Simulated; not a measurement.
# Be3Y, PBE: a self-consistent calculation at fixed positions

Program: an electronic-structure code (development build), plane waves with its own PAW datasets. The cell is a known structure type with other elements put in, then strained and with its atoms displaced. It was generated, and needn't be a real material.

## Input

Lengths are in Å, energies in eV and positions fractional. Keys for the starting density, mixing and convergence are left out.

```yaml
crystal:
  lattice:
    - [3.737106, -0.001247, -0.00085]
    - [-0.001247, 3.738623, 0.009897]
    - [-0.00085, 0.009897, 3.720374]
  atoms:
    - { symbol: Be, position: [0.01336, 0.504648, 0.511327] }
    - { symbol: Be, position: [0.448131, 0.007454, 0.538408] }
    - { symbol: Be, position: [0.50469, 0.458401, 0.987142] }
    - { symbol: "Y", position: [0.995085, 0.985707, 0.039034] }
kpoints:
  mp_grid: { grid: [5, 5, 5], shift: [0.5, 0.5, 0.0] }
magnetization:
  spin_polarized: false
scf:
  occupations: { method: fermi_dirac }
  lower_state_search: "off"
hamiltonian:
  pseudopotentials: { kind: paw }
  xc: pbe
basis:
  ecutwfc: 420
```

## Result

- Free energy: -4124.3952 eV per cell, -1031.0988 eV per atom (its zero depends on the PAW datasets)
- Energy extrapolated to zero smearing: -4124.3425 eV per cell
- Valence electrons: 17
- k-points at the start of the run: 63
- Spin: not polarised

Electrons near each atom are the smooth valence density's integral over a sphere (radii in Å: Be 1.31, Y 1.40). The spheres may overlap, only waves up to 11 Å⁻¹ are summed, and the values aren't ionic charges.

| Atom | Electrons |
|---|---|
| Be 1 | 1.88 |
| Be 2 | 1.90 |
| Be 3 | 1.86 |
| Y 4 | 9.34 |

Long-wave Fourier components of the smooth valence density, as its integral over the cell times exp(-iG·r), in electrons:

| h k l | d, Å | Re | Im |
|---|---|---|---|
| 0 1 0 | 3.739 | 5.77 | 0.32 |
| 1 0 0 | 3.737 | 5.81 | -0.18 |
| 0 0 1 | 3.720 | 5.56 | -1.23 |
| 0 1 1 | 2.644 | 4.13 | -0.75 |
| 1 -1 0 | 2.644 | 4.14 | -0.55 |
| 1 1 0 | 2.642 | 4.11 | 0.57 |
| 1 0 -1 | 2.637 | 3.88 | 1.52 |
| 1 0 1 | 2.636 | 4.02 | -0.85 |
| 0 1 -1 | 2.630 | 3.87 | 1.29 |
| 1 -1 -1 | 2.159 | 3.42 | 0.65 |
| 1 1 1 | 2.158 | 3.44 | -0.36 |
| 1 -1 1 | 2.151 | 3.32 | -0.99 |
| 1 1 -1 | 2.151 | 3.23 | 1.27 |
| 0 2 0 | 1.869 | 2.38 | 0.44 |

This state isn't known to be the ground state.
